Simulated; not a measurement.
# Cd4Au4Eu4, PBE: a self-consistent calculation at fixed positions

Program: an electronic-structure code (development build), plane waves with its own PAW datasets. The cell is strained, with displaced atoms. It was generated, and needn't be a real material.

## Input

Lengths are in Å, energies in eV and positions fractional. Keys for the starting density, mixing and convergence are left out.

```yaml
crystal:
  lattice:
    - [7.409792, -0.0427, 0.00431]
    - [-0.025477, 4.350232, -0.020468]
    - [0.005014, -0.039911, 8.810305]
  atoms:
    - { symbol: Cd, position: [0.175984, 0.25585, 0.04677] }
    - { symbol: Cd, position: [0.378238, 0.768313, 0.569181] }
    - { symbol: Cd, position: [0.639461, 0.289814, 0.467549] }
    - { symbol: Cd, position: [0.831866, 0.796169, 0.946272] }
    - { symbol: Au, position: [0.267957, 0.18811, 0.356826] }
    - { symbol: Au, position: [0.260914, 0.705057, 0.877119] }
    - { symbol: Au, position: [0.802007, 0.223805, 0.112366] }
    - { symbol: Au, position: [0.708003, 0.758126, 0.615466] }
    - { symbol: Eu, position: [0.052057, 0.191062, 0.717847] }
    - { symbol: Eu, position: [0.477984, 0.719267, 0.169956] }
    - { symbol: Eu, position: [0.596074, 0.249758, 0.814845] }
    - { symbol: Eu, position: [0.920043, 0.702349, 0.313524] }
kpoints:
  mp_grid: { grid: [3, 4, 2], shift: [0.5, 0.0, 0.5] }
magnetization:
  spin_polarized: false
scf:
  occupations: { method: fermi_dirac }
  lower_state_search: "off"
hamiltonian:
  pseudopotentials: { kind: paw }
  xc: pbe
basis:
  ecutwfc: 420
```

## Result

- Free energy: -120658.7648 eV per cell, -10054.8971 eV per atom (its zero depends on the PAW datasets)
- Energy extrapolated to zero smearing: -120657.0291 eV per cell
- Valence electrons: 224
- k-points at the start of the run: 12
- Spin: not polarised

Electrons near each atom are the smooth valence density's integral over a sphere (radii in Å: Cd 1.40, Au 1.40, Eu 1.40). The spheres may overlap, only waves up to 11 Å⁻¹ are summed, and the values aren't ionic charges.

| Atom | Electrons |
|---|---|
| Cd 1 | 18.93 |
| Cd 2 | 18.92 |
| Cd 3 | 19.00 |
| Cd 4 | 19.08 |
| Au 5 | 17.83 |
| Au 6 | 17.96 |
| Au 7 | 18.09 |
| Au 8 | 18.15 |
| Eu 9 | 14.75 |
| Eu 10 | 14.74 |
| Eu 11 | 14.85 |
| Eu 12 | 14.76 |

Long-wave Fourier components of the smooth valence density, as its integral over the cell times exp(-iG·r), in electrons:

| h k l | d, Å | Re | Im |
|---|---|---|---|
| 0 0 1 | 8.810 | 6.73 | 5.24 |
| 1 0 0 | 7.409 | -9.80 | 8.54 |
| 1 0 1 | 5.674 | 25.3 | -8.76 |
| 1 0 -1 | 5.668 | 29.2 | 0.94 |
| 0 0 2 | 4.405 | 17.4 | -2.30 |
| 0 1 0 | 4.350 | 5.10 | 0.46 |
| 0 1 -1 | 3.915 | 15.7 | -9.21 |
| 0 1 1 | 3.886 | -15.1 | -0.11 |
| 1 0 2 | 3.788 | 4.99 | 13.2 |
| 1 0 -2 | 3.785 | -21.8 | -2.58 |
| 1 -1 0 | 3.770 | 11.5 | 9.79 |
| 1 1 0 | 3.732 | 1.40 | -11.7 |
| 2 0 0 | 3.705 | -39.0 | 2.61 |
| 1 -1 1 | 3.477 | -4.23 | 14.7 |

This state isn't known to be the ground state.
